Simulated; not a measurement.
# Ru2Ce2B2, PBE: a self-consistent calculation at fixed positions

Program: an electronic-structure code (development build), plane waves with its own PAW datasets. The cell is a known structure type with other elements put in, then strained and with its atoms displaced. It was generated, and needn't be a real material.

## Input

Lengths are in Å, energies in eV and positions fractional. Keys for the starting density, mixing and convergence are left out.

```yaml
crystal:
  lattice:
    - [4.089307, 0.005323, -0.00701]
    - [0.005323, 4.012453, 0.000247]
    - [-0.011515, 0.000406, 6.672872]
  atoms:
    - { symbol: Ru, position: [0.760919, 0.279378, 0.988151] }
    - { symbol: Ru, position: [0.201915, 0.729871, 0.979255] }
    - { symbol: Ce, position: [0.237577, 0.228586, 0.656267] }
    - { symbol: Ce, position: [0.773233, 0.786224, 0.309604] }
    - { symbol: B, position: [0.249953, 0.22713, 0.186301] }
    - { symbol: B, position: [0.744778, 0.794953, 0.853903] }
kpoints:
  mp_grid: { grid: [5, 5, 3], shift: [0.5, 0.5, 0.0] }
magnetization:
  spin_polarized: false
scf:
  occupations: { method: fermi_dirac }
  lower_state_search: "off"
hamiltonian:
  pseudopotentials: { kind: paw }
  xc: pbe
basis:
  ecutwfc: 420
```

## Result

- Free energy: -25221.4058 eV per cell, -4203.5676 eV per atom (its zero depends on the PAW datasets)
- Energy extrapolated to zero smearing: -25221.2163 eV per cell
- Valence electrons: 62
- k-points at the start of the run: 38
- Spin: not polarised

Electrons near each atom are the smooth valence density's integral over a sphere (radii in Å: Ru 1.40, Ce 1.40, B 1.15). The spheres may overlap, only waves up to 11 Å⁻¹ are summed, and the values aren't ionic charges.

| Atom | Electrons |
|---|---|
| Ru 1 | 15.41 |
| Ru 2 | 15.42 |
| Ce 3 | 9.39 |
| Ce 4 | 9.44 |
| B 5 | 2.52 |
| B 6 | 2.90 |

Long-wave Fourier components of the smooth valence density, as its integral over the cell times exp(-iG·r), in electrons:

| h k l | d, Å | Re | Im |
|---|---|---|---|
| 0 0 1 | 6.673 | 22.3 | 1.63 |
| 1 0 0 | 4.089 | 5.94 | 0.45 |
| 0 1 0 | 4.012 | -0.36 | -0.08 |
| 1 0 -1 | 3.492 | -4.26 | 2.02 |
| 1 0 1 | 3.481 | 11.1 | 2.06 |
| 0 1 1 | 3.439 | 2.48 | 0.74 |
| 0 1 -1 | 3.438 | -10.2 | 2.23 |
| 0 0 2 | 3.336 | 12.8 | 3.44 |
| 1 1 0 | 2.868 | 6.84 | 2.34 |
| 1 -1 0 | 2.860 | -7.45 | -2.40 |
| 1 1 -1 | 2.637 | 16.8 | -0.44 |
| 1 1 1 | 2.632 | 19.1 | 3.40 |
| 1 -1 -1 | 2.631 | -19.2 | -0.13 |
| 1 -1 1 | 2.627 | -18.5 | -4.49 |

This state isn't known to be the ground state.
